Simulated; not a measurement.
# O6Cu4Ag4, PBE +U: a self-consistent calculation at fixed positions

Program: an electronic-structure code (development build), plane waves with its own PAW datasets. The cell matches entry 1509784 of the Crystallography Open Database, at 0.964 times its volume per atom.

## Input

Lengths are in Å, energies in eV and positions fractional. Keys for the starting density, mixing and convergence are left out.

```yaml
crystal:
  lattice:
    - [-2.9125653, 2.9125653, 5.29099404]
    - [2.9125653, -2.9125653, 5.29099404]
    - [2.9125653, 2.9125653, -5.29099404]
  atoms:
    - { symbol: O, position: [0.3869, 0.1369, 0.25] }
    - { symbol: O, position: [0.1369, 0.3869, 0.75] }
    - { symbol: O, position: [0.6131, 0.8631, 0.75] }
    - { symbol: O, position: [0.8631, 0.6131, 0.25] }
    - { symbol: O, position: [0.625, 0.375, 0.25] }
    - { symbol: O, position: [0.375, 0.625, 0.75] }
    - { symbol: Cu, position: [0.5, 0.5, 0.0] }
    - { symbol: Cu, position: [0.5, 0.0, 0.0] }
    - { symbol: Cu, position: [0.0, 0.5, 0.5] }
    - { symbol: Cu, position: [0.5, 0.5, 0.5] }
    - { symbol: Ag, position: [0.0, 0.0, 0.0] }
    - { symbol: Ag, position: [0.0, 0.5, 0.0] }
    - { symbol: Ag, position: [0.5, 0.0, 0.5] }
    - { symbol: Ag, position: [0.0, 0.0, 0.5] }
kpoints:
  mp_grid: { grid: [4, 4, 5], shift: [0.5, 0.5, 0.5] }
magnetization:
  spin_polarized: true
scf:
  occupations: { method: methfessel_paxton, width: 0.2964 }
hamiltonian:
  pseudopotentials: { kind: paw }
  xc: pbe
  hubbard:
    projectors: all-electron-ortho-atomic
    sites: [{ species: Cu, l: d, u_eff: 3.32 }]
basis:
  ecutwfc: 420
```

## Result

- Free energy: -60254.6568 eV per cell, -4303.9041 eV per atom (its zero depends on the PAW datasets)
- Energy extrapolated to zero smearing: -60254.6641 eV per cell
- Valence electrons: 188
- k-points at the start of the run: 26
- Spin: collinear
- Total spin moment of the cell: about 0.0 μB

Electrons near each atom are the smooth valence density's integral over a sphere (radii in Å: O 0.95, Cu 1.40, Ag 1.40). The spheres may overlap, only waves up to 11 Å⁻¹ are summed, and the values aren't ionic charges. The spin moments are the program's own, from other spheres that don't overlap.

| Atom | Electrons | Spin moment, μB |
|---|---|---|
| O 1 | 5.70 | 0.00 |
| O 2 | 5.70 | 0.00 |
| O 3 | 5.70 | 0.00 |
| O 4 | 5.70 | 0.00 |
| O 5 | 5.65 | 0.00 |
| O 6 | 5.65 | 0.00 |
| Cu 7 | 19.25 | -0.55 |
| Cu 8 | 19.25 | 0.55 |
| Cu 9 | 19.25 | 0.55 |
| Cu 10 | 19.25 | -0.55 |
| Ag 11 | 18.19 | 0.00 |
| Ag 12 | 18.19 | 0.00 |
| Ag 13 | 18.19 | 0.00 |
| Ag 14 | 18.19 | 0.00 |

Long-wave Fourier components of the smooth valence density, as its integral over the cell times exp(-iG·r), in electrons:

| h k l | d, Å | Re | Im |
|---|---|---|---|
| 1 0 -1 | 5.103 | -10.4 | 0.00 |
| 0 1 0 | 5.103 | -10.4 | 0.00 |
| 0 1 -1 | 5.103 | 10.4 | 0.00 |
| 1 0 0 | 5.103 | -10.4 | 0.00 |
| 1 1 -2 | 3.250 | 8.95 | 0.00 |
| 2 0 -1 | 3.250 | -8.93 | 0.00 |
| 0 2 -1 | 3.250 | 8.93 | 0.00 |
| 1 1 0 | 3.250 | -8.95 | 0.00 |
| 1 2 -2 | 3.017 | -0.26 | 0.00 |
| 1 2 -1 | 3.017 | -0.26 | 0.00 |
| 2 1 -2 | 3.017 | -0.26 | 0.00 |
| 2 1 -1 | 3.017 | 0.26 | 0.00 |
| 1 -1 1 | 2.913 | -26.0 | 0.00 |
| 1 -1 -1 | 2.913 | 26.0 | 0.00 |

This state isn't known to be the ground state.
